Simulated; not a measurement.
# MoRu, a composed functional: a self-consistent calculation at fixed positions

Program: an electronic-structure code (development build), plane waves with its own PAW datasets. The cell is a known structure type with other elements put in, then strained and with its atoms displaced. It was generated, and needn't be a real material.

## Input

Lengths are in Å, energies in eV and positions fractional. Keys for the starting density, mixing and convergence are left out.

```yaml
crystal:
  lattice:
    - [2.923379, -0.043798, 0.040636]
    - [-0.043798, 2.980302, 0.070603]
    - [0.045346, 0.078786, 3.370015]
  atoms:
    - { symbol: Mo, position: [0.445454, 0.478412, 0.522593] }
    - { symbol: Ru, position: [0.019663, 0.990044, 0.983858] }
kpoints:
  mp_grid: { grid: [6, 6, 5], shift: [0.5, 0.0, 0.5] }
magnetization:
  spin_polarized: false
scf:
  occupations: { method: fermi_dirac }
  lower_state_search: "off"
hamiltonian:
  pseudopotentials: { kind: paw }
  xc:
    exchange: { pbe: { weight: 1.0, kappa: 0.931, mu: 0.2402 } }
    correlation: { pbe: { weight: 1.0, beta: 0.0496 } }
basis:
  ecutwfc: 420
```

## Result

- Free energy: -10879.6946 eV per cell, -5439.8473 eV per atom (its zero depends on the PAW datasets)
- Energy extrapolated to zero smearing: -10879.6590 eV per cell
- Valence electrons: 30
- k-points at the start of the run: 90
- Spin: not polarised

Electrons near each atom are the smooth valence density's integral over a sphere (radii in Å: Mo 1.40, Ru 1.40). The spheres may overlap, only waves up to 11 Å⁻¹ are summed, and the values aren't ionic charges.

| Atom | Electrons |
|---|---|
| Mo 1 | 12.95 |
| Ru 2 | 15.52 |

Long-wave Fourier components of the smooth valence density, as its integral over the cell times exp(-iG·r), in electrons:

| h k l | d, Å | Re | Im |
|---|---|---|---|
| 0 0 1 | 3.366 | 2.04 | 2.33 |
| 0 1 0 | 2.977 | 2.02 | -0.45 |
| 1 0 0 | 2.922 | 2.31 | -3.75 |
| 0 1 1 | 2.285 | 12.4 | 1.12 |
| 1 0 1 | 2.238 | 12.0 | 0.89 |
| 0 1 -1 | 2.179 | 11.4 | 1.12 |
| 1 0 -1 | 2.176 | 10.8 | 0.86 |
| 1 -1 0 | 2.118 | 10.9 | -0.19 |
| 1 1 0 | 2.054 | 10.0 | 1.71 |
| 1 -1 -1 | 1.803 | 1.24 | -2.56 |
| 1 1 1 | 1.796 | 1.40 | -0.96 |
| 1 -1 1 | 1.782 | 1.19 | -0.59 |
| 1 1 -1 | 1.714 | 1.64 | -2.50 |
| 0 0 2 | 1.683 | 6.86 | -0.01 |

This state isn't known to be the ground state.
